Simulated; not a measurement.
# Ge2Fe4O8, PBE: a self-consistent calculation at fixed positions

Program: an electronic-structure code (development build), plane waves with its own PAW datasets. The cell is strained, with displaced atoms. It was generated, and needn't be a real material.

## Input

Lengths are in Å, energies in eV and positions fractional. Keys for the starting density, mixing and convergence are left out.

```yaml
crystal:
  lattice:
    - [-0.029898, 4.134596, 4.152796]
    - [4.152039, -0.024743, 4.147641]
    - [4.14125, 4.118652, -0.013954]
  atoms:
    - { symbol: Ge, position: [0.09577, 0.133025, 0.120393] }
    - { symbol: Ge, position: [0.837589, 0.920856, 0.874002] }
    - { symbol: Fe, position: [0.48492, 0.500858, 0.506969] }
    - { symbol: Fe, position: [0.002476, 0.498046, 0.513568] }
    - { symbol: Fe, position: [0.502024, 0.488801, 0.001339] }
    - { symbol: Fe, position: [0.491824, 0.010039, 0.515347] }
    - { symbol: O, position: [0.232652, 0.246247, 0.261649] }
    - { symbol: O, position: [0.257825, 0.7559, 0.728783] }
    - { symbol: O, position: [0.254292, 0.234886, 0.751416] }
    - { symbol: O, position: [0.766372, 0.216057, 0.752715] }
    - { symbol: O, position: [0.754834, 0.259518, 0.229298] }
    - { symbol: O, position: [0.754893, 0.743618, 0.750101] }
    - { symbol: O, position: [0.249917, 0.762221, 0.232926] }
    - { symbol: O, position: [0.756157, 0.755466, 0.250344] }
kpoints:
  mp_grid: { grid: [4, 4, 4], shift: [0.0, 0.0, 0.5] }
magnetization:
  spin_polarized: false
scf:
  occupations: { method: fermi_dirac }
  lower_state_search: "off"
hamiltonian:
  pseudopotentials: { kind: paw }
  xc: pbe
basis:
  ecutwfc: 420
```

## Result

- Free energy: -31040.6896 eV per cell, -2217.1921 eV per atom (its zero depends on the PAW datasets)
- Energy extrapolated to zero smearing: -31040.4562 eV per cell
- Valence electrons: 140
- k-points at the start of the run: 32
- Spin: not polarised

Electrons near each atom are the smooth valence density's integral over a sphere (radii in Å: Ge 1.40, Fe 1.40, O 0.95). The spheres may overlap, only waves up to 11 Å⁻¹ are summed, and the values aren't ionic charges.

| Atom | Electrons |
|---|---|
| Ge 1 | 14.93 |
| Ge 2 | 15.61 |
| Fe 3 | 15.74 |
| Fe 4 | 15.84 |
| Fe 5 | 15.78 |
| Fe 6 | 15.98 |
| O 7 | 5.67 |
| O 8 | 5.63 |
| O 9 | 5.78 |
| O 10 | 6.14 |
| O 11 | 5.86 |
| O 12 | 5.70 |
| O 13 | 5.70 |
| O 14 | 5.68 |

Long-wave Fourier components of the smooth valence density, as its integral over the cell times exp(-iG·r), in electrons:

| h k l | d, Å | Re | Im |
|---|---|---|---|
| 1 0 0 | 4.814 | -10.6 | 1.23 |
| 0 1 0 | 4.807 | -7.55 | -4.78 |
| 0 0 1 | 4.790 | -10.5 | 3.26 |
| 1 1 1 | 4.769 | 12.9 | -3.45 |
| 0 1 1 | 4.161 | 2.86 | -0.13 |
| 1 1 0 | 4.157 | 1.96 | 0.78 |
| 1 0 1 | 4.139 | -0.26 | 2.21 |
| 1 -1 0 | 2.949 | 17.4 | 6.59 |
| 1 0 -1 | 2.948 | 18.3 | 7.69 |
| 0 1 -1 | 2.936 | 18.3 | -4.67 |
| 1 2 1 | 2.934 | -18.3 | 1.67 |
| 2 1 1 | 2.930 | -18.2 | -3.35 |
| 1 1 2 | 2.920 | -18.0 | 0.74 |
| 1 -1 -1 | 2.517 | 33.3 | 5.17 |

This state isn't known to be the ground state.
